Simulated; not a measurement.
# Be4Co4, r2SCAN: a self-consistent calculation at fixed positions

Program: an electronic-structure code (development build), plane waves with its own PAW datasets. The cell is strained, with displaced atoms. It was generated, and needn't be a real material.

## Input

Lengths are in Å, energies in eV and positions fractional. Keys for the starting density, mixing and convergence are left out.

```yaml
crystal:
  lattice:
    - [5.288354, 2.650844, -0.048328]
    - [-0.001785, 5.305258, -0.052066]
    - [-0.011148, -0.026033, 2.600403]
  atoms:
    - { symbol: Be, position: [0.980635, 0.021458, 0.979488] }
    - { symbol: Be, position: [0.996612, 0.495637, 0.963458] }
    - { symbol: Be, position: [0.503317, 0.237977, 0.974285] }
    - { symbol: Be, position: [0.513799, 0.741701, 0.990109] }
    - { symbol: Co, position: [0.268705, 0.112757, 0.506219] }
    - { symbol: Co, position: [0.244551, 0.627395, 0.49959] }
    - { symbol: Co, position: [0.746216, 0.376879, 0.51758] }
    - { symbol: Co, position: [0.75207, 0.878774, 0.524849] }
kpoints:
  mp_grid: { grid: [4, 4, 7], shift: [0.0, 0.5, 0.0] }
magnetization:
  spin_polarized: false
scf:
  occupations: { method: fermi_dirac }
  lower_state_search: "off"
hamiltonian:
  pseudopotentials: { kind: paw }
  xc: r2scan
basis:
  ecutwfc: 500
```

## Result

- Free energy: -20900.5591 eV per cell, -2612.5699 eV per atom (its zero depends on the PAW datasets)
- Energy extrapolated to zero smearing: -20900.4367 eV per cell
- Valence electrons: 76
- k-points at the start of the run: 56
- Spin: not polarised

Electrons near each atom are the smooth valence density's integral over a sphere (radii in Å: Be 1.31, Co 1.39). The spheres may overlap, only waves up to 11 Å⁻¹ are summed, and the values aren't ionic charges.

| Atom | Electrons |
|---|---|
| Be 1 | 2.49 |
| Be 2 | 2.44 |
| Be 3 | 2.56 |
| Be 4 | 2.50 |
| Co 5 | 17.13 |
| Co 6 | 17.04 |
| Co 7 | 17.24 |
| Co 8 | 17.25 |

Long-wave Fourier components of the smooth valence density, as its integral over the cell times exp(-iG·r), in electrons:

| h k l | d, Å | Re | Im |
|---|---|---|---|
| 1 0 0 | 5.289 | -1.45 | 0.48 |
| 0 1 0 | 4.743 | 1.09 | 0.66 |
| 1 1 0 | 4.740 | -0.22 | 1.07 |
| 1 -1 0 | 2.938 | -2.09 | -2.05 |
| 2 1 0 | 2.935 | 1.33 | 2.57 |
| 1 2 0 | 2.652 | -45.4 | 0.28 |
| 2 0 0 | 2.645 | -45.0 | 1.74 |
| 0 0 1 | 2.600 | -44.7 | 3.84 |
| 0 2 0 | 2.372 | 2.12 | -0.02 |
| 2 2 0 | 2.370 | -0.08 | -0.01 |
| 1 0 -1 | 2.341 | 3.51 | 0.20 |
| 1 0 1 | 2.325 | -1.50 | 0.16 |
| 1 1 -1 | 2.301 | 0.13 | -0.15 |
| 0 1 -1 | 2.293 | -0.70 | -1.30 |

This state isn't known to be the ground state.
